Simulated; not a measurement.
# In2, a composed functional: a self-consistent calculation at fixed positions

Program: an electronic-structure code (development build), plane waves with its own PAW datasets. The cell is a known structure type with other elements put in, at an estimated volume. It was generated, and needn't be a real material.

## Input

Lengths are in Å, energies in eV and positions fractional. Keys for the starting density, mixing and convergence are left out.

```yaml
crystal:
  lattice:
    - [3.399476, 0.0, 0.0]
    - [-1.699738, 2.944035, 0.0]
    - [0.0, 0.0, 5.485117]
  atoms:
    - { symbol: In, position: [0.33333, 0.66667, 0.25] }
    - { symbol: In, position: [0.66666, 0.33333, 0.75] }
kpoints:
  mp_grid: { grid: [6, 6, 4], shift: [0.0, 0.0, 0.5] }
magnetization:
  spin_polarized: false
scf:
  occupations: { method: cold, width: 0.2003 }
  lower_state_search: "off"
hamiltonian:
  pseudopotentials: { kind: paw }
  xc: { exchange: { rpbe: 0.16, pbe: 0.84 }, correlation: lyp }
basis:
  ecutwfc: 420
```

## Result

- Free energy: -11191.3970 eV per cell, -5595.6985 eV per atom (its zero depends on the PAW datasets)
- Energy extrapolated to zero smearing: -11191.3951 eV per cell
- Valence electrons: 26
- k-points at the start of the run: 14
- Spin: not polarised

Electrons near each atom are the smooth valence density's integral over a sphere (radii in Å: In 1.40). The spheres may overlap, only waves up to 11 Å⁻¹ are summed, and the values aren't ionic charges.

| Atom | Electrons |
|---|---|
| In 1 | 11.40 |
| In 2 | 11.40 |

Long-wave Fourier components of the smooth valence density, as its integral over the cell times exp(-iG·r), in electrons:

| h k l | d, Å | Re | Im |
|---|---|---|---|
| 0 1 0 | 2.944 | -7.43 | 0.00 |
| 1 0 0 | 2.944 | -7.43 | 0.00 |
| 1 -1 0 | 2.944 | -7.43 | 0.00 |
| 0 0 2 | 2.743 | -13.9 | 0.00 |
| 0 1 1 | 2.594 | 11.3 | 0.00 |
| 0 1 -1 | 2.594 | -11.3 | 0.00 |
| 1 0 1 | 2.594 | -11.3 | 0.00 |
| 1 0 -1 | 2.594 | 11.3 | 0.00 |
| 1 -1 1 | 2.594 | 11.3 | 0.00 |
| 1 -1 -1 | 2.594 | -11.3 | 0.00 |
| 0 1 2 | 2.007 | 4.76 | 0.00 |
| 0 1 -2 | 2.007 | 4.76 | 0.00 |
| 1 0 2 | 2.007 | 4.76 | 0.00 |
| 1 0 -2 | 2.007 | 4.76 | 0.00 |

This state isn't known to be the ground state.
